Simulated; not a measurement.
# Bi2SbO8, PBE: a self-consistent calculation at fixed positions

Program: an electronic-structure code (development build), plane waves with its own PAW datasets. The cell is a crystal's, with a point defect. It was generated, and needn't be a real material.

## Input

Lengths are in Å, energies in eV and positions fractional. Keys for the starting density, mixing and convergence are left out.

```yaml
crystal:
  lattice:
    - [-0.069982, 4.903129, 0.132543]
    - [5.481239, -0.078207, 0.036929]
    - [-1.669458, 2.316697, -5.887045]
  atoms:
    - { symbol: Bi, position: [0.774493, 0.75056, 0.494332] }
    - { symbol: Bi, position: [0.226195, 0.241564, 0.503189] }
    - { symbol: Sb, position: [0.001993, 0.003765, 0.994834] }
    - { symbol: O, position: [0.005842, 0.969652, 0.693316] }
    - { symbol: O, position: [0.155768, 0.54173, 0.325677] }
    - { symbol: O, position: [0.995259, 0.035091, 0.311732] }
    - { symbol: O, position: [0.823451, 0.462576, 0.683304] }
    - { symbol: O, position: [0.359937, 0.18389, 0.878082] }
    - { symbol: O, position: [0.728623, 0.321479, 0.126735] }
    - { symbol: O, position: [0.648755, 0.81821, 0.122896] }
    - { symbol: O, position: [0.267138, 0.670082, 0.878024] }
kpoints:
  mp_grid: { grid: [4, 4, 3], shift: [0.5, 0.0, 0.0] }
magnetization:
  spin_polarized: false
scf:
  occupations: { method: fermi_dirac }
  lower_state_search: "off"
hamiltonian:
  pseudopotentials: { kind: paw }
  xc: pbe
basis:
  ecutwfc: 420
```

## Result

- Free energy: -35799.4115 eV per cell, -3254.4920 eV per atom (its zero depends on the PAW datasets)
- Energy extrapolated to zero smearing: -35799.1325 eV per cell
- Valence electrons: 93
- k-points at the start of the run: 24
- Spin: not polarised

Electrons near each atom are the smooth valence density's integral over a sphere (radii in Å: Bi 1.40, Sb 1.40, O 0.95). The spheres may overlap, only waves up to 11 Å⁻¹ are summed, and the values aren't ionic charges.

| Atom | Electrons |
|---|---|
| Bi 1 | 12.84 |
| Bi 2 | 12.79 |
| Sb 3 | 13.75 |
| O 4 | 5.79 |
| O 5 | 5.51 |
| O 6 | 5.75 |
| O 7 | 5.44 |
| O 8 | 5.41 |
| O 9 | 5.40 |
| O 10 | 5.40 |
| O 11 | 5.36 |

Long-wave Fourier components of the smooth valence density, as its integral over the cell times exp(-iG·r), in electrons:

| h k l | d, Å | Re | Im |
|---|---|---|---|
| 0 0 1 | 5.936 | -4.69 | 0.27 |
| 0 1 0 | 5.272 | 12.1 | -0.45 |
| 0 1 -1 | 4.615 | 9.90 | -0.51 |
| 1 0 0 | 4.615 | 22.7 | 0.32 |
| 1 0 1 | 4.443 | 2.01 | -0.17 |
| 1 -1 1 | 3.659 | -0.79 | 1.31 |
| 1 1 0 | 3.593 | -1.44 | -0.38 |
| 0 1 1 | 3.497 | 10.3 | -0.18 |
| 1 -1 0 | 3.364 | 25.9 | -0.75 |
| 1 1 1 | 3.185 | 25.7 | 1.20 |
| 1 0 -1 | 3.162 | -8.49 | 0.08 |
| 1 0 2 | 3.000 | 21.9 | 0.41 |
| 1 1 -1 | 2.973 | 18.8 | -0.31 |
| 0 0 2 | 2.968 | 12.4 | 1.29 |

This state isn't known to be the ground state.
